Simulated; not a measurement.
# PtF6CaH, r2SCAN: a self-consistent calculation at fixed positions

Program: an electronic-structure code (development build), plane waves with its own PAW datasets. The cell is a crystal's, with a point defect. It was generated, and needn't be a real material. It carries a charge of -2 e.

## Input

Lengths are in Å, energies in eV and positions fractional. Keys for the starting density, mixing and convergence are left out.

```yaml
crystal:
  lattice:
    - [5.416005, -9.0e-06, -2.6e-05]
    - [-2.708011, 4.69052, 4.0e-06]
    - [-2.70803, 1.5635, 5.092273]
  atoms:
    - { symbol: Pt, position: [0.987377, 0.979158, 0.992653] }
    - { symbol: F, position: [0.243764, 0.094696, 0.785607] }
    - { symbol: F, position: [0.900793, 0.353559, 0.773464] }
    - { symbol: F, position: [0.634662, 0.771165, 0.772838] }
    - { symbol: F, position: [0.765035, 0.910858, 0.211232] }
    - { symbol: F, position: [0.081737, 0.629312, 0.225715] }
    - { symbol: F, position: [0.371086, 0.239668, 0.222162] }
    - { symbol: Ca, position: [0.5086, 0.502474, 0.484583] }
    - { symbol: H, position: [0.739161, 0.137125, 0.37376] }
kpoints:
  mp_grid: { grid: [4, 4, 4], shift: [0.0, 0.0, 0.5] }
magnetization:
  spin_polarized: false
scf:
  occupations: { method: fermi_dirac, width: 0.0228 }
  lower_state_search: "off"
hamiltonian:
  pseudopotentials: { kind: paw }
  xc: r2scan
total_charge: -2
basis:
  ecutwfc: 500
```

## Result

- Free energy: -19221.1893 eV per cell, -2135.6877 eV per atom (its zero depends on the PAW datasets)
- Energy extrapolated to zero smearing: -19221.1794 eV per cell
- Valence electrons: 73
- k-points at the start of the run: 32
- Spin: not polarised

Electrons near each atom are the smooth valence density's integral over a sphere (radii in Å: Pt 1.40, F 0.96, Ca 1.40, H 0.66). The spheres may overlap, only waves up to 11 Å⁻¹ are summed, and the values aren't ionic charges.

| Atom | Electrons |
|---|---|
| Pt 1 | 17.77 |
| F 2 | 6.80 |
| F 3 | 6.79 |
| F 4 | 6.84 |
| F 5 | 6.79 |
| F 6 | 6.81 |
| F 7 | 6.77 |
| Ca 8 | 8.55 |
| H 9 | 0.59 |

Long-wave Fourier components of the smooth valence density, as the integral over the cell of the density times exp(-iG·r), in electrons:

| h k l | d, Å | Re | Im |
|---|---|---|---|
| 0 0 1 | 5.092 | 13.4 | -0.73 |
| 0 1 0 | 4.484 | 10.9 | 0.44 |
| 1 -1 -1 | 4.484 | 11.3 | -1.24 |
| 1 0 0 | 4.484 | 9.57 | 3.20 |
| 0 1 1 | 3.997 | 23.8 | 3.57 |
| 1 0 -1 | 3.997 | 23.2 | -0.73 |
| 1 -1 0 | 3.997 | 23.0 | -0.31 |
| 0 1 -1 | 2.962 | 14.1 | 0.14 |
| 1 -1 -2 | 2.962 | 13.2 | -1.82 |
| 1 0 1 | 2.962 | 13.9 | 0.59 |
| 1 -2 -1 | 2.708 | 0.49 | -2.95 |
| 1 1 0 | 2.708 | 0.45 | 2.61 |
| 2 -1 -1 | 2.708 | 1.16 | -0.79 |
| 1 0 -2 | 2.560 | 2.32 | 0.71 |

This state isn't known to be the ground state.
